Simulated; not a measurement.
# Cl8S4Bi4Ag4, PBE: a self-consistent calculation at fixed positions

Program: an electronic-structure code (development build), plane waves with its own PAW datasets. The cell is a crystal's, with a point defect. It was generated, and needn't be a real material.

## Input

Lengths are in Å, energies in eV and positions fractional. Keys for the starting density, mixing and convergence are left out.

```yaml
crystal:
  lattice:
    - [8.062537, -0.028269, 0.030108]
    - [2.040038, -6.965764, 0.004245]
    - [3.997817, -0.018359, -8.917054]
  atoms:
    - { symbol: Cl, position: [0.44757, 0.277744, 0.42508] }
    - { symbol: S, position: [0.899143, 0.30328, 0.473089] }
    - { symbol: Cl, position: [0.361548, 0.681666, 0.889043] }
    - { symbol: Cl, position: [0.871648, 0.651704, 0.934613] }
    - { symbol: Cl, position: [0.027651, 0.702107, 0.564224] }
    - { symbol: Cl, position: [0.562643, 0.664071, 0.539457] }
    - { symbol: Cl, position: [0.160419, 0.281411, 0.045598] }
    - { symbol: Cl, position: [0.665594, 0.273875, 0.065967] }
    - { symbol: Bi, position: [0.290317, 0.478442, 0.750869] }
    - { symbol: Bi, position: [0.8029, 0.415201, 0.747556] }
    - { symbol: Bi, position: [0.221707, 0.585655, 0.254281] }
    - { symbol: Bi, position: [0.717668, 0.603306, 0.25132] }
    - { symbol: Ag, position: [0.265576, 0.048352, 0.462803] }
    - { symbol: Ag, position: [0.762851, 0.975237, 0.509854] }
    - { symbol: Ag, position: [0.00877, 0.974272, 0.987014] }
    - { symbol: Ag, position: [0.481817, 0.959689, 0.017443] }
    - { symbol: Cl, position: [0.077949, 0.164483, 0.739952] }
    - { symbol: S, position: [0.615462, 0.158492, 0.756196] }
    - { symbol: S, position: [0.399102, 0.829523, 0.260293] }
    - { symbol: S, position: [0.884111, 0.835362, 0.248616] }
kpoints:
  mp_grid: { grid: [3, 3, 2], shift: [0.0, 0.5, 0.5] }
magnetization:
  spin_polarized: false
scf:
  occupations: { method: fermi_dirac }
  lower_state_search: "off"
hamiltonian:
  pseudopotentials: { kind: paw }
  xc: pbe
total_charge: 1
basis:
  ecutwfc: 420
```

## Result

- Free energy: -92208.1213 eV per cell, -4610.4061 eV per atom (its zero depends on the PAW datasets)
- Energy extrapolated to zero smearing: -92208.0387 eV per cell
- Valence electrons: 215
- k-points at the start of the run: 9
- Spin: not polarised

Electrons near each atom are the smooth valence density's integral over a sphere (radii in Å: Cl 1.28, S 1.32, Bi 1.40, Ag 1.40). The spheres may overlap, only waves up to 11 Å⁻¹ are summed, and the values aren't ionic charges.

| Atom | Electrons |
|---|---|
| Cl 1 | 6.18 |
| S 2 | 5.11 |
| Cl 3 | 6.23 |
| Cl 4 | 6.18 |
| Cl 5 | 6.15 |
| Cl 6 | 6.20 |
| Cl 7 | 6.11 |
| Cl 8 | 6.13 |
| Bi 9 | 12.51 |
| Bi 10 | 12.67 |
| Bi 11 | 12.49 |
| Bi 12 | 12.70 |
| Ag 13 | 18.01 |
| Ag 14 | 17.89 |
| Ag 15 | 17.86 |
| Ag 16 | 17.91 |
| Cl 17 | 6.28 |
| S 18 | 5.15 |
| S 19 | 5.46 |
| S 20 | 5.36 |

Long-wave Fourier components of the smooth valence density, as its integral over the cell times exp(-iG·r), in electrons:

| h k l | d, Å | Re | Im |
|---|---|---|---|
| 0 0 1 | 8.932 | -1.12 | -0.10 |
| 1 0 0 | 7.113 | 0.91 | 0.09 |
| 1 0 1 | 7.075 | -1.53 | 4.35 |
| 0 1 0 | 6.959 | 17.8 | 8.45 |
| 1 1 0 | 5.787 | -2.76 | -2.94 |
| 1 1 1 | 5.770 | 4.22 | 5.60 |
| 0 1 1 | 5.492 | 21.7 | -1.33 |
| 0 1 -1 | 5.487 | -20.0 | 13.5 |
| 1 0 -1 | 4.734 | 5.58 | -12.7 |
| 1 0 2 | 4.700 | 13.0 | 1.36 |
| 0 0 2 | 4.466 | 27.2 | 6.48 |
| 1 -1 0 | 4.429 | 3.44 | 0.70 |
| 1 -1 1 | 4.418 | -17.0 | -3.00 |
| 1 1 -1 | 4.274 | 8.23 | -15.2 |

This state isn't known to be the ground state.
